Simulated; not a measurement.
# Sb2Ni2Ce, PBE: a self-consistent calculation at fixed positions

Program: an electronic-structure code (development build), plane waves with its own PAW datasets. The cell is a known structure type with other elements put in, then strained and with its atoms displaced. It was generated, and needn't be a real material.

## Input

Lengths are in Å, energies in eV and positions fractional. Keys for the starting density, mixing and convergence are left out.

```yaml
crystal:
  lattice:
    - [-0.014951, 4.360391, -0.016288]
    - [4.42913, -0.014951, 0.03373]
    - [2.16827, 2.191467, -5.036199]
  atoms:
    - { symbol: Sb, position: [0.372648, 0.37325, 0.253504] }
    - { symbol: Sb, position: [0.613861, 0.615021, 0.760349] }
    - { symbol: Ni, position: [0.741091, 0.255201, 0.504746] }
    - { symbol: Ni, position: [0.243609, 0.750291, 0.495594] }
    - { symbol: Ce, position: [0.000786, 0.000287, 0.004501] }
kpoints:
  mp_grid: { grid: [5, 5, 4], shift: [0.5, 0.5, 0.0] }
magnetization:
  spin_polarized: false
scf:
  occupations: { method: fermi_dirac }
  lower_state_search: "off"
hamiltonian:
  pseudopotentials: { kind: paw }
  xc: pbe
basis:
  ecutwfc: 420
```

## Result

- Free energy: -31226.1376 eV per cell, -6245.2275 eV per atom (its zero depends on the PAW datasets)
- Energy extrapolated to zero smearing: -31226.0156 eV per cell
- Valence electrons: 78
- k-points at the start of the run: 51
- Spin: not polarised

Electrons near each atom are the smooth valence density's integral over a sphere (radii in Å: Sb 1.40, Ni 1.38, Ce 1.40). The spheres may overlap, only waves up to 11 Å⁻¹ are summed, and the values aren't ionic charges.

| Atom | Electrons |
|---|---|
| Sb 1 | 13.50 |
| Sb 2 | 13.48 |
| Ni 3 | 17.77 |
| Ni 4 | 17.76 |
| Ce 5 | 9.32 |

Long-wave Fourier components of the smooth valence density, as the integral over the cell of the density times exp(-iG·r), in electrons:

| h k l | d, Å | Re | Im |
|---|---|---|---|
| 0 0 1 | 5.044 | -23.6 | -0.23 |
| 0 1 0 | 4.078 | -9.48 | -0.59 |
| 0 1 1 | 4.033 | -7.18 | -0.13 |
| 1 0 1 | 4.013 | -9.15 | -0.25 |
| 1 0 0 | 3.992 | -9.24 | -0.72 |
| 1 -1 0 | 3.118 | -4.65 | -1.74 |
| 1 1 1 | 3.097 | -4.78 | -0.35 |
| 0 1 -1 | 2.698 | 14.2 | 0.98 |
| 1 0 2 | 2.672 | 16.1 | -0.67 |
| 1 -1 1 | 2.671 | 29.6 | 1.54 |
| 0 1 2 | 2.659 | 12.8 | -0.73 |
| 1 0 -1 | 2.654 | 15.2 | 1.05 |
| 1 1 0 | 2.646 | 29.9 | 0.83 |
| 1 -1 -1 | 2.633 | 29.3 | 1.80 |

This state isn't known to be the ground state. Spin polarisation was switched off, and a magnetic state may lie much lower.
